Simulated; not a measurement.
# Lu2Ge2Pd2, a composed functional: a self-consistent calculation at fixed positions

Program: an electronic-structure code (development build), plane waves with its own PAW datasets. The cell is a known structure type with other elements put in, then strained and with its atoms displaced. It was generated, and needn't be a real material.

## Input

Lengths are in Å, energies in eV and positions fractional. Keys for the starting density, mixing and convergence are left out.

```yaml
crystal:
  lattice:
    - [2.088435, 3.7122, -0.02536]
    - [-2.135952, 3.739633, 0.011788]
    - [-0.062255, -0.013132, 6.948422]
  atoms:
    - { symbol: Lu, position: [0.001787, 0.00502, 0.984451] }
    - { symbol: Lu, position: [0.9779, 0.051534, 0.494841] }
    - { symbol: Ge, position: [0.314506, 0.319971, 0.319897] }
    - { symbol: Ge, position: [0.347653, 0.381447, 0.698103] }
    - { symbol: Pd, position: [0.679259, 0.621937, 0.255522] }
    - { symbol: Pd, position: [0.663166, 0.698134, 0.788415] }
kpoints:
  mp_grid: { grid: [5, 5, 3], shift: [0.0, 0.5, 0.0] }
magnetization:
  spin_polarized: false
scf:
  occupations: { method: fermi_dirac }
  lower_state_search: "off"
hamiltonian:
  pseudopotentials: { kind: paw }
  xc:
    exchange: { pbe: { weight: 1.0, kappa: 0.541, mu: 0.1579 } }
    correlation: lyp
basis:
  ecutwfc: 420
```

## Result

- Free energy: -51624.8876 eV per cell, -8604.1479 eV per atom (its zero depends on the PAW datasets)
- Energy extrapolated to zero smearing: -51624.8536 eV per cell
- Valence electrons: 114
- k-points at the start of the run: 38
- Spin: not polarised

Electrons near each atom are the smooth valence density's integral over a sphere (radii in Å: Lu 1.40, Ge 1.40, Pd 1.40). The spheres may overlap, only waves up to 11 Å⁻¹ are summed, and the values aren't ionic charges.

| Atom | Electrons |
|---|---|
| Lu 1 | 22.90 |
| Lu 2 | 23.18 |
| Ge 3 | 13.45 |
| Ge 4 | 13.35 |
| Pd 5 | 17.59 |
| Pd 6 | 17.57 |

Long-wave Fourier components of the smooth valence density, as its integral over the cell times exp(-iG·r), in electrons:

| h k l | d, Å | Re | Im |
|---|---|---|---|
| 0 0 1 | 6.948 | -6.39 | 1.56 |
| 1 1 0 | 3.726 | 16.5 | -8.67 |
| 0 1 0 | 3.695 | 10.7 | -1.78 |
| 1 0 0 | 3.654 | 14.8 | 7.28 |
| 0 0 2 | 3.474 | -2.64 | 13.5 |
| 1 1 -1 | 3.289 | 7.02 | -8.02 |
| 0 1 1 | 3.281 | -0.41 | 17.1 |
| 1 1 1 | 3.278 | -3.59 | -3.65 |
| 1 0 -1 | 3.257 | 1.86 | 7.79 |
| 0 1 -1 | 3.244 | 9.16 | 10.7 |
| 1 0 1 | 3.211 | 2.71 | 4.40 |
| 0 1 2 | 2.548 | 45.3 | -7.87 |
| 1 1 -2 | 2.546 | 38.9 | 4.72 |
| 1 0 -2 | 2.540 | 48.2 | -5.45 |

This state isn't known to be the ground state.
